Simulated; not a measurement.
# Y2Cu4S8Na2, a composed functional: a self-consistent calculation at fixed positions

Program: an electronic-structure code (development build), plane waves with its own PAW datasets. The cell is a known structure type with other elements put in, at an estimated volume. It was generated, and needn't be a real material.

## Input

Lengths are in Å, energies in eV and positions fractional. Keys for the starting density, mixing and convergence are left out.

```yaml
crystal:
  lattice:
    - [-7.492955, 0.0, 0.0]
    - [0.0, 0.0, 5.586835]
    - [0.0, 9.264008, 2.793417]
  atoms:
    - { symbol: "Y", position: [0.75, 0.8638, 0.7756] }
    - { symbol: "Y", position: [0.25, 0.6394, 0.2244] }
    - { symbol: Cu, position: [0.75, 0.3578, 0.7884] }
    - { symbol: Cu, position: [0.25, 0.1462, 0.2116] }
    - { symbol: Cu, position: [0.5, 0.728, 0.0] }
    - { symbol: Cu, position: [0.0, 0.728, 0.0] }
    - { symbol: S, position: [0.75, 0.9936, 0.986] }
    - { symbol: S, position: [0.25, 0.9796, 0.014] }
    - { symbol: S, position: [0.4995, 0.616, 0.7842] }
    - { symbol: S, position: [0.5005, 0.4002, 0.2158] }
    - { symbol: S, position: [0.0005, 0.616, 0.7842] }
    - { symbol: S, position: [0.9995, 0.4002, 0.2158] }
    - { symbol: S, position: [0.75, 0.215, 0.5802] }
    - { symbol: S, position: [0.25, 0.7952, 0.4198] }
    - { symbol: Na, position: [0.75, 0.8259, 0.3614] }
    - { symbol: Na, position: [0.25, 0.1873, 0.6386] }
kpoints:
  mp_grid: { grid: [3, 4, 2], shift: [0.0, 0.5, 0.5] }
magnetization:
  spin_polarized: false
scf:
  occupations: { method: fermi_dirac, width: 0.0403 }
  lower_state_search: "off"
hamiltonian:
  pseudopotentials: { kind: paw }
  xc: { exchange: r2scan, correlation: pbe }
basis:
  ecutwfc: 500
```

## Result

- Free energy: -44473.4166 eV per cell, -2779.5885 eV per atom (its zero depends on the PAW datasets)
- Energy extrapolated to zero smearing: -44473.3718 eV per cell
- Valence electrons: 164
- k-points at the start of the run: 8
- Spin: not polarised

Electrons near each atom are the smooth valence density's integral over a sphere (radii in Å: Y 1.40, Cu 1.40, S 1.32, Na 1.40). The spheres may overlap, only waves up to 11 Å⁻¹ are summed, and the values aren't ionic charges.

| Atom | Electrons |
|---|---|
| Y 1 | 9.72 |
| Y 2 | 9.72 |
| Cu 3 | 18.63 |
| Cu 4 | 18.63 |
| Cu 5 | 18.65 |
| Cu 6 | 18.65 |
| S 7 | 5.49 |
| S 8 | 5.49 |
| S 9 | 5.45 |
| S 10 | 5.45 |
| S 11 | 5.45 |
| S 12 | 5.45 |
| S 13 | 5.41 |
| S 14 | 5.41 |
| Na 15 | 8.04 |
| Na 16 | 8.04 |

Long-wave Fourier components of the smooth valence density, as its integral over the cell times exp(-iG·r), in electrons:

| h k l | d, Å | Re | Im |
|---|---|---|---|
| 0 0 1 | 9.264 | 43.7 | 0.00 |
| 1 0 1 | 5.826 | -44.6 | 0.00 |
| 1 0 -1 | 5.826 | 44.6 | 0.00 |
| 0 1 0 | 5.349 | -1.47 | 20.9 |
| 0 1 1 | 5.349 | -1.47 | 20.9 |
| 0 0 2 | 4.632 | -16.0 | 0.00 |
| 1 1 0 | 4.354 | -4.98 | -10.3 |
| 1 1 1 | 4.354 | 4.99 | 10.3 |
| 1 -1 0 | 4.354 | 4.98 | -10.3 |
| 1 -1 -1 | 4.354 | -4.99 | 10.3 |
| 0 1 2 | 4.143 | -9.10 | 39.1 |
| 0 1 -1 | 4.143 | -9.10 | 39.1 |
| 1 0 2 | 3.940 | -28.3 | 0.00 |
| 1 0 -2 | 3.940 | 28.3 | 0.00 |

This state isn't known to be the ground state.
